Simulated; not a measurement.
# Rh4Sb4Cl, PBE: a self-consistent calculation at fixed positions

Program: an electronic-structure code (development build), plane waves with its own PAW datasets. The cell is a crystal's, with a point defect. It was generated, and needn't be a real material.

## Input

Lengths are in Å, energies in eV and positions fractional. Keys for the starting density, mixing and convergence are left out.

```yaml
crystal:
  lattice:
    - [6.907603, -0.18497, 0.171981]
    - [-0.173842, 6.442386, 0.086342]
    - [0.105258, 0.056227, 4.11566]
  atoms:
    - { symbol: Rh, position: [0.194523, 0.021699, 0.22671] }
    - { symbol: Rh, position: [0.813217, 0.996746, 0.75343] }
    - { symbol: Rh, position: [0.685641, 0.47986, 0.737955] }
    - { symbol: Rh, position: [0.301883, 0.515056, 0.257362] }
    - { symbol: Sb, position: [0.582905, 0.191224, 0.228263] }
    - { symbol: Sb, position: [0.401737, 0.805783, 0.758687] }
    - { symbol: Sb, position: [0.097623, 0.3116, 0.7222] }
    - { symbol: Sb, position: [0.906672, 0.693116, 0.240927] }
    - { symbol: Cl, position: [0.376492, 0.16289, 0.704812] }
kpoints:
  mp_grid: { grid: [3, 3, 5], shift: [0.5, 0.0, 0.0] }
magnetization:
  spin_polarized: false
scf:
  occupations: { method: fermi_dirac, width: 0.0249 }
  lower_state_search: "off"
hamiltonian:
  pseudopotentials: { kind: paw }
  xc: pbe
basis:
  ecutwfc: 420
```

## Result

- Free energy: -52624.2751 eV per cell, -5847.1417 eV per atom (its zero depends on the PAW datasets)
- Energy extrapolated to zero smearing: -52624.2658 eV per cell
- Valence electrons: 135
- k-points at the start of the run: 23
- Spin: not polarised

Electrons near each atom are the smooth valence density's integral over a sphere (radii in Å: Rh 1.40, Sb 1.40, Cl 1.28). The spheres may overlap, only waves up to 11 Å⁻¹ are summed, and the values aren't ionic charges.

| Atom | Electrons |
|---|---|
| Rh 1 | 16.22 |
| Rh 2 | 16.03 |
| Rh 3 | 16.06 |
| Rh 4 | 16.15 |
| Sb 5 | 13.20 |
| Sb 6 | 13.15 |
| Sb 7 | 13.30 |
| Sb 8 | 12.96 |
| Cl 9 | 6.82 |

Long-wave Fourier components of the smooth valence density, as its integral over the cell times exp(-iG·r), in electrons:

| h k l | d, Å | Re | Im |
|---|---|---|---|
| 1 0 0 | 6.893 | -4.48 | -6.26 |
| 0 1 0 | 6.433 | 2.80 | -7.03 |
| 1 -1 0 | 4.837 | 6.96 | -5.19 |
| 1 1 0 | 4.580 | 1.46 | 2.11 |
| 0 0 1 | 4.111 | 0.09 | 4.53 |
| 1 0 1 | 3.613 | -21.1 | -2.20 |
| 0 1 1 | 3.510 | 8.01 | 4.15 |
| 1 0 -1 | 3.453 | 19.6 | 3.58 |
| 2 0 0 | 3.447 | -19.8 | 4.04 |
| 0 1 -1 | 3.419 | 0.06 | 0.20 |
| 0 2 0 | 3.217 | 14.9 | -5.03 |
| 1 -1 1 | 3.155 | -25.0 | -2.39 |
| 1 1 1 | 3.146 | 27.8 | 0.90 |
| 1 -1 -1 | 3.111 | 22.1 | -2.61 |

This state isn't known to be the ground state.
